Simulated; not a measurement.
# S4GeHgCr2, r2SCAN +U with spin-orbit coupling: a self-consistent calculation at fixed positions

Program: an electronic-structure code (development build), plane waves with its own PAW datasets. The cell is a known structure type with other elements put in, at an estimated volume. It was generated, and needn't be a real material.

## Input

Lengths are in Å, energies in eV and positions fractional. Keys for the starting density, mixing and convergence are left out.

```yaml
crystal:
  lattice:
    - [0.0, 5.511791, 0.0]
    - [5.511791, 0.0, 0.0]
    - [2.755896, 2.755896, -5.294677]
  atoms:
    - { symbol: S, position: [0.4, 0.4, 0.7358] }
    - { symbol: S, position: [0.6, 0.1358, 0.2642] }
    - { symbol: S, position: [0.8642, 0.8642, 0.7358] }
    - { symbol: S, position: [0.1358, 0.6, 0.2642] }
    - { symbol: Ge, position: [0.5, 0.5, 0.0] }
    - { symbol: Hg, position: [0.0, 0.0, 0.0] }
    - { symbol: Cr, position: [0.75, 0.25, 0.5], spin: 3, spin_axis: [0.0, 1.0, 0.0] }
    - { symbol: Cr, position: [0.25, 0.75, 0.5], spin: 3, spin_axis: [0.0, 1.0, 0.0] }
kpoints:
  mp_grid: { grid: [4, 4, 4], shift: [0.0, 0.0, 0.0] }
magnetization:
  noncollinear: true
  spin_orbit: true
scf:
  occupations: { method: gaussian, width: 0.0128 }
hamiltonian:
  pseudopotentials: { kind: paw_fr }
  xc: r2scan
  hubbard:
    projectors: all-electron-ortho-atomic
    sites: [{ species: Cr, l: d, u_eff: 2.79 }]
basis:
  ecutwfc: 500
```

## Result

- Free energy: -28489.0279 eV per cell, -3561.1285 eV per atom (its zero depends on the PAW datasets)
- Energy extrapolated to zero smearing: -28489.0279 eV per cell
- Valence electrons: 86
- k-points at the start of the run: 64 (the crystal's symmetry wasn't imposed)
- Spin: spinor wavefunctions
- Total spin moment of the cell: about (0.0, 0.0, 0.0) μB

Electrons near each atom are the smooth valence density's integral over a sphere (radii in Å: S 1.32, Ge 1.40, Hg 1.40, Cr 1.40). The spheres may overlap, only waves up to 11 Å⁻¹ are summed, and the values aren't ionic charges. The spin moments are the program's own, under a smooth weight round each atom that overlaps its neighbours', so an atom can show some of a neighbour's spin and they needn't add up to the total.

| Atom | Electrons | Spin moment (x, y, z), μB |
|---|---|---|
| S 1 | 5.56 | 0.00, 0.00, 0.00 |
| S 2 | 5.56 | 0.00, 0.00, 0.00 |
| S 3 | 5.56 | 0.00, 0.00, 0.00 |
| S 4 | 5.56 | 0.00, 0.00, 0.00 |
| Ge 5 | 13.18 | 0.00, 0.00, 0.00 |
| Hg 6 | 18.67 | 0.00, 0.00, 0.00 |
| Cr 7 | 13.51 | 0.00, 3.59, 0.00 |
| Cr 8 | 13.51 | 0.00, -3.59, 0.00 |

Eigenvalues of the Hubbard occupation matrices (spin and orbital together):

- Cr 7 3d: 0.03 0.04 0.09 0.09 0.09 0.90 0.93 0.93 0.96 0.96
- Cr 8 3d: 0.03 0.04 0.09 0.09 0.09 0.90 0.93 0.93 0.96 0.96

Long-wave Fourier components of the smooth valence density, as its integral over the cell times exp(-iG·r), in electrons:

| h k l | d, Å | Re | Im |
|---|---|---|---|
| 0 0 1 | 5.295 | 3.10 | 0.00 |
| 0 1 1 | 4.889 | 3.36 | 0.00 |
| 1 0 1 | 4.889 | 3.36 | 0.00 |
| 0 1 0 | 4.889 | 3.36 | 0.00 |
| 1 0 0 | 4.889 | 3.36 | 0.00 |
| 1 -1 0 | 3.897 | 4.04 | 0.00 |
| 1 1 1 | 3.897 | 4.04 | 0.00 |
| 1 1 2 | 3.139 | 42.2 | -11.2 |
| 1 -1 1 | 3.139 | 42.2 | 11.2 |
| 1 -1 -1 | 3.139 | 42.2 | -11.2 |
| 1 1 0 | 3.139 | 42.2 | 11.2 |
| 0 1 2 | 2.973 | 3.86 | 0.00 |
| 1 0 2 | 2.973 | 3.86 | 0.00 |
| 0 1 -1 | 2.973 | 3.86 | 0.00 |

This state isn't known to be the ground state.
